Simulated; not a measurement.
# Rb2B2Pb8, PBE: a self-consistent calculation at fixed positions

Program: an electronic-structure code (development build), plane waves with its own PAW datasets. The cell is disordered. It was generated, and needn't be a real material.

## Input

Lengths are in Å, energies in eV and positions fractional. Keys for the starting density, mixing and convergence are left out.

```yaml
crystal:
  lattice:
    - [6.759324, 0.842164, 0.655783]
    - [0.544706, 6.036674, -1.722946]
    - [0.466364, -0.138941, 8.204041]
  atoms:
    - { symbol: Rb, position: [0.074187, 0.32046, 0.956015] }
    - { symbol: Rb, position: [0.816067, 0.817956, 0.815425] }
    - { symbol: B, position: [0.004936, 0.467221, 0.46435] }
    - { symbol: B, position: [0.281942, 0.232116, 0.451465] }
    - { symbol: Pb, position: [0.347811, 0.738846, 0.024884] }
    - { symbol: Pb, position: [0.340226, 0.496085, 0.279597] }
    - { symbol: Pb, position: [0.75092, 0.291749, 0.304438] }
    - { symbol: Pb, position: [0.069299, 0.946567, 0.367848] }
    - { symbol: Pb, position: [0.725643, 0.803143, 0.230808] }
    - { symbol: Pb, position: [0.456464, 0.995847, 0.610843] }
    - { symbol: Pb, position: [0.757696, 0.275565, 0.658974] }
    - { symbol: Pb, position: [0.328465, 0.594367, 0.657236] }
kpoints:
  mp_grid: { grid: [3, 3, 3], shift: [0.0, 0.5, 0.0] }
magnetization:
  spin_polarized: false
scf:
  occupations: { method: fermi_dirac }
  lower_state_search: "off"
hamiltonian:
  pseudopotentials: { kind: paw }
  xc: pbe
basis:
  ecutwfc: 420
```

## Result

- Free energy: -102089.1500 eV per cell, -8507.4292 eV per atom (its zero depends on the PAW datasets)
- Energy extrapolated to zero smearing: -102089.0654 eV per cell
- Valence electrons: 136
- k-points at the start of the run: 14
- Spin: not polarised

Electrons near each atom are the smooth valence density's integral over a sphere (radii in Å: Rb 1.40, B 1.15, Pb 1.40). The spheres may overlap, only waves up to 11 Å⁻¹ are summed, and the values aren't ionic charges.

| Atom | Electrons |
|---|---|
| Rb 1 | 7.52 |
| Rb 2 | 7.53 |
| B 3 | 2.34 |
| B 4 | 2.45 |
| Pb 5 | 12.12 |
| Pb 6 | 12.19 |
| Pb 7 | 12.17 |
| Pb 8 | 12.20 |
| Pb 9 | 12.07 |
| Pb 10 | 12.14 |
| Pb 11 | 12.15 |
| Pb 12 | 12.15 |

Long-wave Fourier components of the smooth valence density, as its integral over the cell times exp(-iG·r), in electrons:

| h k l | d, Å | Re | Im |
|---|---|---|---|
| 0 0 1 | 7.700 | -19.0 | -10.9 |
| 1 0 0 | 6.582 | -9.40 | -2.10 |
| 0 1 0 | 5.877 | -2.80 | 7.35 |
| 1 0 1 | 5.627 | 6.18 | -9.31 |
| 0 1 -1 | 5.616 | -10.4 | 12.9 |
| 1 1 0 | 4.996 | 21.3 | 1.90 |
| 1 0 -1 | 4.550 | 0.64 | 2.83 |
| 1 1 -1 | 4.421 | -11.6 | 1.75 |
| 1 -1 1 | 4.138 | 5.28 | -5.61 |
| 0 1 1 | 4.085 | -2.51 | 15.2 |
| 1 1 1 | 3.995 | -5.34 | -12.4 |
| 1 -1 0 | 3.953 | -10.1 | 20.6 |
| 0 0 2 | 3.850 | -18.7 | -4.25 |
| 0 1 -2 | 3.830 | 2.03 | -2.49 |

This state isn't known to be the ground state.
